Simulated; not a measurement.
# Ir2Sb4, a composed functional: a self-consistent calculation at fixed positions

Program: an electronic-structure code (development build), plane waves with its own PAW datasets. The cell is a known structure type with other elements put in, at an estimated volume. It was generated, and needn't be a real material.

## Input

Lengths are in Å, energies in eV and positions fractional. Keys for the starting density, mixing and convergence are left out.

```yaml
crystal:
  lattice:
    - [5.880321, 0.0, 0.0]
    - [0.0, 6.618887, 0.0]
    - [0.0, 0.0, 3.178052]
  atoms:
    - { symbol: Ir, position: [0.0, 0.0, 0.0] }
    - { symbol: Ir, position: [0.5, 0.5, 0.5] }
    - { symbol: Sb, position: [0.1848, 0.3596, 0.0] }
    - { symbol: Sb, position: [0.8152, 0.6404, 0.0] }
    - { symbol: Sb, position: [0.6848, 0.1404, 0.5] }
    - { symbol: Sb, position: [0.3152, 0.8596, 0.5] }
kpoints:
  mp_grid: { grid: [3, 3, 6], shift: [0.5, 0.0, 0.0] }
magnetization:
  spin_polarized: false
scf:
  occupations: { method: gaussian, width: 0.0201 }
  lower_state_search: "off"
hamiltonian:
  pseudopotentials: { kind: paw }
  xc: { exchange: { b88: 0.77, rpw86: 0.23 }, correlation: pbesol }
basis:
  ecutwfc: 420
```

## Result

- Free energy: -50084.4696 eV per cell, -8347.4116 eV per atom (its zero depends on the PAW datasets)
- Energy extrapolated to zero smearing: -50084.4696 eV per cell
- Valence electrons: 94
- k-points at the start of the run: 16
- Spin: not polarised

Electrons near each atom are the smooth valence density's integral over a sphere (radii in Å: Ir 1.40, Sb 1.40). The spheres may overlap, only waves up to 11 Å⁻¹ are summed, and the values aren't ionic charges.

| Atom | Electrons |
|---|---|
| Ir 1 | 16.29 |
| Ir 2 | 16.29 |
| Sb 3 | 13.34 |
| Sb 4 | 13.34 |
| Sb 5 | 13.34 |
| Sb 6 | 13.34 |

Long-wave Fourier components of the smooth valence density, as the integral over the cell of the density times exp(-iG·r), in electrons:

| h k l | d, Å | Re | Im |
|---|---|---|---|
| 1 1 0 | 4.396 | 14.8 | 0.00 |
| 1 -1 0 | 4.396 | 14.8 | 0.00 |
| 0 2 0 | 3.309 | 14.6 | 0.00 |
| 2 0 0 | 2.940 | -4.14 | 0.00 |
| 1 2 0 | 2.884 | 30.8 | 0.00 |
| 1 -2 0 | 2.884 | -30.8 | 0.00 |
| 0 1 1 | 2.865 | -2.68 | 0.00 |
| 0 1 -1 | 2.865 | -2.68 | 0.00 |
| 1 0 1 | 2.796 | 32.0 | 0.00 |
| 1 0 -1 | 2.796 | 32.0 | 0.00 |
| 2 1 0 | 2.687 | -18.2 | 0.00 |
| 2 -1 0 | 2.687 | 18.2 | 0.00 |
| 1 1 1 | 2.575 | -21.9 | 0.00 |
| 1 1 -1 | 2.575 | -21.9 | 0.00 |

This state isn't known to be the ground state.
